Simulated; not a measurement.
# ReAg2Cl6Na4Ca2Sn8, a composed functional: a self-consistent calculation at fixed positions

Program: an electronic-structure code (development build), plane waves with its own PAW datasets. The cell is a stack of two films. It was generated, and needn't be a real material.

## Input

Lengths are in Å, energies in eV and positions fractional. Keys for the starting density, mixing and convergence are left out.

```yaml
crystal:
  lattice:
    - [6.443338, -0.077987, 0.053056]
    - [-0.079277, 6.672878, -0.034126]
    - [0.120027, -0.075944, 14.621602]
  atoms:
    - { symbol: Re, position: [0.617819, 0.820573, 0.090857] }
    - { symbol: Ag, position: [0.606248, 0.369701, 0.266546] }
    - { symbol: Ag, position: [0.102272, 0.812894, 0.234986] }
    - { symbol: Cl, position: [0.392103, 0.566735, 0.11593] }
    - { symbol: Cl, position: [0.911207, 0.693349, 0.058039] }
    - { symbol: Cl, position: [0.016259, 0.364038, 0.266942] }
    - { symbol: Cl, position: [0.797033, 0.127889, 0.059308] }
    - { symbol: Cl, position: [0.345468, 0.066811, 0.116493] }
    - { symbol: Cl, position: [0.762703, 0.88447, 0.228251] }
    - { symbol: Na, position: [0.445754, 0.331317, 0.477659] }
    - { symbol: Na, position: [0.502736, 0.863919, 0.385279] }
    - { symbol: Na, position: [0.002272, 0.038869, 0.360006] }
    - { symbol: Na, position: [0.91173, 0.518724, 0.481039] }
    - { symbol: Ca, position: [0.018951, 0.699757, 0.732584] }
    - { symbol: Ca, position: [0.498055, 0.189417, 0.750468] }
    - { symbol: Sn, position: [0.984792, 0.232796, 0.634999] }
    - { symbol: Sn, position: [0.950419, 0.26626, 0.837836] }
    - { symbol: Sn, position: [0.455054, 0.621738, 0.848767] }
    - { symbol: Sn, position: [0.506147, 0.60718, 0.645323] }
    - { symbol: Sn, position: [0.271756, 0.912907, 0.556199] }
    - { symbol: Sn, position: [0.763584, 0.911599, 0.923119] }
    - { symbol: Sn, position: [0.246104, 0.95855, 0.917649] }
    - { symbol: Sn, position: [0.731011, 0.961838, 0.558831] }
kpoints:
  mp_grid: { grid: [3, 3, 2], shift: [0.0, 0.5, 0.5] }
magnetization:
  spin_polarized: false
scf:
  occupations: { method: methfessel_paxton, width: 0.044 }
  lower_state_search: "off"
hamiltonian:
  pseudopotentials: { kind: paw }
  xc: { exchange: r2scan, correlation: pbe }
basis:
  ecutwfc: 500
```

## Result

- Free energy: -90496.3657 eV per cell, -3934.6246 eV per atom (its zero depends on the PAW datasets)
- Energy extrapolated to zero smearing: -90496.3648 eV per cell
- Valence electrons: 263
- k-points at the start of the run: 9
- Spin: not polarised

Electrons near each atom are the smooth valence density's integral over a sphere (radii in Å: Re 1.40, Ag 1.40, Cl 1.28, Na 1.40, Ca 1.40, Sn 1.40). The spheres may overlap, only waves up to 11 Å⁻¹ are summed, and the values aren't ionic charges.

| Atom | Electrons |
|---|---|
| Re 1 | 14.07 |
| Ag 2 | 17.82 |
| Ag 3 | 18.03 |
| Cl 4 | 6.33 |
| Cl 5 | 6.50 |
| Cl 6 | 6.21 |
| Cl 7 | 6.38 |
| Cl 8 | 6.26 |
| Cl 9 | 6.51 |
| Na 10 | 8.24 |
| Na 11 | 8.28 |
| Na 12 | 8.40 |
| Na 13 | 8.20 |
| Ca 14 | 8.32 |
| Ca 15 | 8.35 |
| Sn 16 | 12.30 |
| Sn 17 | 12.19 |
| Sn 18 | 12.21 |
| Sn 19 | 12.24 |
| Sn 20 | 12.26 |
| Sn 21 | 12.31 |
| Sn 22 | 12.17 |
| Sn 23 | 12.32 |

Long-wave Fourier components of the smooth valence density, as its integral over the cell times exp(-iG·r), in electrons:

| h k l | d, Å | Re | Im |
|---|---|---|---|
| 0 0 1 | 14.620 | 0.58 | -1.75 |
| 0 0 2 | 7.310 | -14.0 | -11.3 |
| 0 1 0 | 6.671 | 31.0 | 24.5 |
| 1 0 0 | 6.441 | -6.73 | 17.0 |
| 0 1 -1 | 6.092 | 0.66 | 21.0 |
| 0 1 1 | 6.046 | 19.6 | 14.9 |
| 1 0 1 | 5.930 | 5.41 | 5.19 |
| 1 0 -1 | 5.859 | -9.22 | 5.49 |
| 0 1 -2 | 4.952 | 13.5 | 10.7 |
| 0 1 2 | 4.903 | 39.8 | 12.8 |
| 0 0 3 | 4.873 | -15.2 | 36.8 |
| 1 0 2 | 4.872 | -6.02 | 12.2 |
| 1 0 -2 | 4.794 | -14.0 | -1.12 |
| 1 -1 0 | 4.690 | 6.34 | 8.10 |

This state isn't known to be the ground state.
